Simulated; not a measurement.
# CsSmCl3, r2SCAN0: a self-consistent calculation at fixed positions

Program: an electronic-structure code (development build), plane waves with its own PAW datasets. The cell is a known structure type with other elements put in, at an estimated volume. It was generated, and needn't be a real material.

## Input

Lengths are in Å, energies in eV and positions fractional. Keys for the starting density, mixing and convergence are left out.

```yaml
crystal:
  lattice:
    - [5.625706, 0.0, 0.0]
    - [0.0, 5.625706, 0.0]
    - [0.0, 0.0, 5.656915]
  atoms:
    - { symbol: Cs, position: [0.0, 0.0, 0.0], spin: 0.0 }
    - { symbol: Sm, position: [0.5, 0.5, 0.512], spin: 5.0 }
    - { symbol: Cl, position: [0.5, 0.5, 0.974], spin: 0.0 }
    - { symbol: Cl, position: [0.0, 0.5, 0.5], spin: 0.0 }
    - { symbol: Cl, position: [0.5, 0.0, 0.5], spin: 0.0 }
kpoints:
  mp_grid: { grid: [2, 2, 2], shift: [0, 0, 0] }
magnetization:
  spin_polarized: true
scf:
  occupations: { method: methfessel_paxton, width: 0.0293 }
hamiltonian:
  pseudopotentials: { kind: paw }
  xc: r2scan0
basis:
  ecutwfc: 500
```

## Result

The hybrid ran on the mesh above. Its free energy and density were then corrected to a 3×3×3 mesh, by adding the change that an r2SCAN run showed between the two meshes.

- Free energy: -17205.1384 eV per cell, -3441.0277 eV per atom (its zero depends on the PAW datasets)
- Valence electrons: 46
- Spin: collinear
- Total spin moment of the cell: about 6.0 μB

Electrons near each atom are the smooth valence density's integral over a sphere (radii in Å: Cs 1.40, Sm 1.40, Cl 1.28). The spheres may overlap, only waves up to 11 Å⁻¹ are summed, and the values aren't ionic charges. The spin moments are the program's own, from other spheres that don't overlap.

| Atom | Electrons | Spin moment, μB |
|---|---|---|
| Cs 1 | 6.66 | 0.00 |
| Sm 2 | 13.85 | 5.83 |
| Cl 3 | 6.28 | -0.01 |
| Cl 4 | 6.27 | -0.01 |
| Cl 5 | 6.27 | -0.01 |

Long-wave Fourier components of the smooth valence density, as its integral over the cell times exp(-iG·r), in electrons:

| h k l | d, Å | Re | Im |
|---|---|---|---|
| 0 0 1 | 5.657 | -12.7 | 1.96 |
| 0 1 0 | 5.626 | -12.6 | 0.00 |
| 1 0 0 | 5.626 | -12.6 | 0.00 |
| 0 1 1 | 3.989 | 10.8 | -1.64 |
| 0 1 -1 | 3.989 | 10.8 | 1.64 |
| 1 0 1 | 3.989 | 10.8 | -1.64 |
| 1 0 -1 | 3.989 | 10.8 | 1.64 |
| 1 1 0 | 3.978 | 10.7 | 0.00 |
| 1 -1 0 | 3.978 | 10.7 | 0.00 |
| 1 1 1 | 3.254 | 5.79 | 1.38 |
| 1 1 -1 | 3.254 | 5.79 | -1.38 |
| 1 -1 1 | 3.254 | 5.79 | 1.38 |
| 1 -1 -1 | 3.254 | 5.79 | -1.38 |
| 0 0 2 | 2.829 | 20.5 | -0.18 |

This state isn't known to be the ground state. A hybrid can settle in a wrong state on a partly filled d or f shell, so these values are doubtful.
